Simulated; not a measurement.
# N2H12B2, PBE: a self-consistent calculation at fixed positions

Program: an electronic-structure code (development build), plane waves with its own PAW datasets. The cell is disordered. It was generated, and needn't be a real material.

## Input

Lengths are in Å, energies in eV and positions fractional. Keys for the starting density, mixing and convergence are left out.

```yaml
crystal:
  lattice:
    - [4.732848, -0.630715, -0.20756]
    - [-0.723276, 5.485219, -0.721779]
    - [-0.226565, -0.009432, 5.823213]
  atoms:
    - { symbol: "N", position: [0.135834, 0.777449, 0.077694] }
    - { symbol: "N", position: [0.847495, 0.123908, 0.137536] }
    - { symbol: H, position: [0.288234, 0.49007, 0.412752] }
    - { symbol: H, position: [0.732019, 0.471032, 0.712124] }
    - { symbol: H, position: [0.094982, 0.451254, 0.810895] }
    - { symbol: H, position: [0.744357, 0.456646, 0.021772] }
    - { symbol: H, position: [0.953904, 0.786556, 0.705838] }
    - { symbol: H, position: [0.834117, 0.159218, 0.774327] }
    - { symbol: B, position: [0.347898, 0.141949, 0.81869] }
    - { symbol: B, position: [0.578289, 0.889982, 0.455329] }
    - { symbol: H, position: [0.036866, 0.25347, 0.52797] }
    - { symbol: H, position: [0.233583, 0.417909, 0.101563] }
    - { symbol: H, position: [0.256553, 0.116934, 0.338136] }
    - { symbol: H, position: [0.417411, 0.631172, 0.721488] }
    - { symbol: H, position: [0.932927, 0.599934, 0.364192] }
    - { symbol: H, position: [0.548683, 0.357988, 0.261469] }
kpoints:
  mp_grid: { grid: [4, 4, 3], shift: [0.5, 0.5, 0.0] }
magnetization:
  spin_polarized: false
scf:
  occupations: { method: fermi_dirac }
  lower_state_search: "off"
hamiltonian:
  pseudopotentials: { kind: paw }
  xc: pbe
basis:
  ecutwfc: 420
```

## Result

- Free energy: -1234.9282 eV per cell, -77.1830 eV per atom (its zero depends on the PAW datasets)
- Energy extrapolated to zero smearing: -1234.8360 eV per cell
- Valence electrons: 28
- k-points at the start of the run: 24
- Spin: not polarised

Electrons near each atom are the smooth valence density's integral over a sphere (radii in Å: N 1.02, H 0.66, B 1.15). The spheres may overlap, only waves up to 11 Å⁻¹ are summed, and the values aren't ionic charges.

| Atom | Electrons |
|---|---|
| N 1 | 4.10 |
| N 2 | 4.11 |
| H 3 | 0.43 |
| H 4 | 0.44 |
| H 5 | 0.42 |
| H 6 | 0.40 |
| H 7 | 0.42 |
| H 8 | 0.43 |
| B 9 | 1.85 |
| B 10 | 1.83 |
| H 11 | 0.43 |
| H 12 | 0.41 |
| H 13 | 0.41 |
| H 14 | 0.43 |
| H 15 | 0.40 |
| H 16 | 0.43 |

Long-wave Fourier components of the smooth valence density, as its integral over the cell times exp(-iG·r), in electrons:

| h k l | d, Å | Re | Im |
|---|---|---|---|
| 0 0 1 | 5.741 | 4.37 | -3.07 |
| 0 1 0 | 5.336 | 2.46 | -0.89 |
| 1 0 0 | 4.592 | 3.85 | -0.68 |
| 0 1 -1 | 4.243 | 1.04 | 1.73 |
| 1 -1 0 | 4.054 | -2.72 | 0.86 |
| 1 0 -1 | 3.812 | 3.09 | 1.17 |
| 0 1 1 | 3.642 | 1.31 | -1.79 |
| 1 0 1 | 3.396 | 4.33 | -2.73 |
| 1 -1 1 | 3.329 | -0.76 | -0.79 |
| 1 -1 -1 | 3.294 | -3.64 | -3.14 |
| 1 1 0 | 3.097 | 3.77 | 2.02 |
| 1 1 -1 | 2.940 | 3.32 | 5.27 |
| 0 0 2 | 2.870 | -0.35 | -3.84 |
| 0 1 -2 | 2.705 | -0.50 | 4.21 |

This state isn't known to be the ground state.
